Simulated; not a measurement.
# Ba2Tb2F12, PBE: a self-consistent calculation at fixed positions

Program: an electronic-structure code (development build), plane waves with its own PAW datasets. The cell is strained, with displaced atoms. It was generated, and needn't be a real material.

## Input

Lengths are in Å, energies in eV and positions fractional. Keys for the starting density, mixing and convergence are left out.

```yaml
crystal:
  lattice:
    - [3.831392, 5.874527, 0.077288]
    - [3.767876, -5.83171, -0.095828]
    - [0.013194, -0.083053, -5.384998]
  atoms:
    - { symbol: Ba, position: [0.278296, 0.746154, 0.554991] }
    - { symbol: Ba, position: [0.748648, 0.244054, 0.421869] }
    - { symbol: Tb, position: [0.230972, 0.243115, 0.025692] }
    - { symbol: Tb, position: [0.726099, 0.723951, 0.986451] }
    - { symbol: F, position: [0.42126, 0.571217, 0.842715] }
    - { symbol: F, position: [0.084295, 0.93682, 0.836821] }
    - { symbol: F, position: [0.552426, 0.406534, 0.160588] }
    - { symbol: F, position: [0.911572, 0.054244, 0.17312] }
    - { symbol: F, position: [0.670715, 0.923985, 0.754092] }
    - { symbol: F, position: [0.825527, 0.578297, 0.728773] }
    - { symbol: F, position: [0.952207, 0.687615, 0.267039] }
    - { symbol: F, position: [0.548888, 0.821214, 0.245095] }
    - { symbol: F, position: [0.322957, 0.076713, 0.258746] }
    - { symbol: F, position: [0.179938, 0.446413, 0.226719] }
    - { symbol: F, position: [0.058235, 0.319674, 0.725417] }
    - { symbol: F, position: [0.44386, 0.201926, 0.741152] }
kpoints:
  mp_grid: { grid: [3, 3, 4], shift: [0.0, 0.5, 0.0] }
magnetization:
  spin_polarized: false
scf:
  occupations: { method: fermi_dirac }
  lower_state_search: "off"
hamiltonian:
  pseudopotentials: { kind: paw }
  xc: pbe
basis:
  ecutwfc: 420
```

## Result

- Free energy: -41496.4044 eV per cell, -2593.5253 eV per atom (its zero depends on the PAW datasets)
- Energy extrapolated to zero smearing: -41495.6296 eV per cell
- Valence electrons: 142
- k-points at the start of the run: 19
- Spin: not polarised

Electrons near each atom are the smooth valence density's integral over a sphere (radii in Å: Ba 1.40, Tb 1.40, F 0.96). The spheres may overlap, only waves up to 11 Å⁻¹ are summed, and the values aren't ionic charges.

| Atom | Electrons |
|---|---|
| Ba 1 | 7.41 |
| Ba 2 | 7.38 |
| Tb 3 | 17.33 |
| Tb 4 | 17.18 |
| F 5 | 6.78 |
| F 6 | 6.67 |
| F 7 | 6.76 |
| F 8 | 6.72 |
| F 9 | 6.74 |
| F 10 | 6.69 |
| F 11 | 6.67 |
| F 12 | 6.71 |
| F 13 | 6.74 |
| F 14 | 6.75 |
| F 15 | 6.69 |
| F 16 | 6.65 |

Long-wave Fourier components of the smooth valence density, as its integral over the cell times exp(-iG·r), in electrons:

| h k l | d, Å | Re | Im |
|---|---|---|---|
| 1 0 0 | 6.406 | -2.87 | -1.77 |
| 0 1 0 | 6.341 | -1.77 | 0.05 |
| 1 -1 0 | 5.851 | 31.7 | 2.47 |
| 0 0 1 | 5.383 | 30.1 | -2.32 |
| 1 0 -1 | 4.146 | 1.54 | -0.57 |
| 0 1 1 | 4.146 | -6.12 | -1.85 |
| 1 0 1 | 4.097 | -5.00 | -1.70 |
| 0 1 -1 | 4.062 | 2.99 | 1.56 |
| 1 -1 -1 | 4.023 | 44.4 | 0.93 |
| 1 -1 1 | 3.903 | 43.6 | 3.06 |
| 1 1 0 | 3.799 | -27.5 | -2.91 |
| 2 -1 0 | 3.486 | 0.50 | -0.94 |
| 1 -2 0 | 3.454 | 1.43 | 1.29 |
| 2 0 0 | 3.203 | -13.3 | -3.94 |

This state isn't known to be the ground state.
